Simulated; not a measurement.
# Na4HgP2, PBE: a self-consistent calculation at fixed positions

Program: an electronic-structure code (development build), plane waves with its own PAW datasets. The cell is a slab in vacuum. It was generated, and needn't be a real material.

## Input

Lengths are in Å, energies in eV and positions fractional. Keys for the starting density, mixing and convergence are left out.

```yaml
crystal:
  lattice:
    - [5.066411, 0.0, 0.0]
    - [-2.502473, 8.797857, 0.0]
    - [0.0, 0.0, 18.98040179]
  atoms:
    - { symbol: Na, position: [0.537415, 0.572155, 0.55039446] }
    - { symbol: Na, position: [0.924412, 0.358, 0.45510312] }
    - { symbol: Hg, position: [0.223461, 0.960469, 0.50037649] }
    - { symbol: P, position: [0.370427, 0.23327, 0.52198135] }
    - { symbol: P, position: [0.082702, 0.682358, 0.47839451] }
    - { symbol: Na, position: [0.807753, 0.128759, 0.59276537] }
    - { symbol: Na, position: [0.643158, 0.778392, 0.40723463] }
kpoints:
  mp_grid: { grid: [4, 2, 1], shift: [0.0, 0.0, 0.0] }
magnetization:
  spin_polarized: false
scf:
  occupations: { method: fermi_dirac }
hamiltonian:
  pseudopotentials: { kind: paw }
  xc: pbe
basis:
  ecutwfc: 420
efield:
  axis: 3
  dipole_correction: true
  amplitude: -0.047
```

## Result

- Free energy: -21271.5343 eV per cell, -3038.7906 eV per atom (its zero depends on the PAW datasets)
- Energy extrapolated to zero smearing: -21271.5311 eV per cell
- Valence electrons: 66
- k-points at the start of the run: 6
- Spin: not polarised

Electrons near each atom are the smooth valence density's integral over a sphere (radii in Å: Na 1.40, Hg 1.40, P 1.39). The spheres may overlap, only waves up to 11 Å⁻¹ are summed, and the values aren't ionic charges.

| Atom | Electrons |
|---|---|
| Na 1 | 8.19 |
| Na 2 | 8.20 |
| Hg 3 | 18.65 |
| P 4 | 4.33 |
| P 5 | 4.31 |
| Na 6 | 8.19 |
| Na 7 | 8.19 |

Long-wave Fourier components of the smooth valence density, as its integral over the cell times exp(-iG·r), in electrons:

| h k l | d, Å | Re | Im |
|---|---|---|---|
| 0 0 1 | 18.980 | -61.4 | 0.36 |
| 0 0 2 | 9.490 | 49.2 | -0.61 |
| 0 1 0 | 8.798 | 11.1 | 3.51 |
| 0 1 1 | 7.982 | -4.29 | -1.36 |
| 0 1 -1 | 7.982 | -16.5 | -5.06 |
| 0 1 2 | 6.452 | -0.92 | -0.51 |
| 0 1 -2 | 6.452 | 18.1 | 5.36 |
| 0 0 3 | 6.327 | -33.0 | 0.69 |
| 0 1 3 | 5.136 | 2.06 | 1.34 |
| 0 1 -3 | 5.136 | -15.4 | -4.30 |
| 1 0 0 | 4.873 | 0.76 | -2.46 |
| 1 -1 0 | 4.864 | 0.27 | -4.09 |
| 0 0 4 | 4.745 | 17.4 | -0.57 |
| 1 0 1 | 4.720 | -1.19 | 3.65 |

This state isn't known to be the ground state.
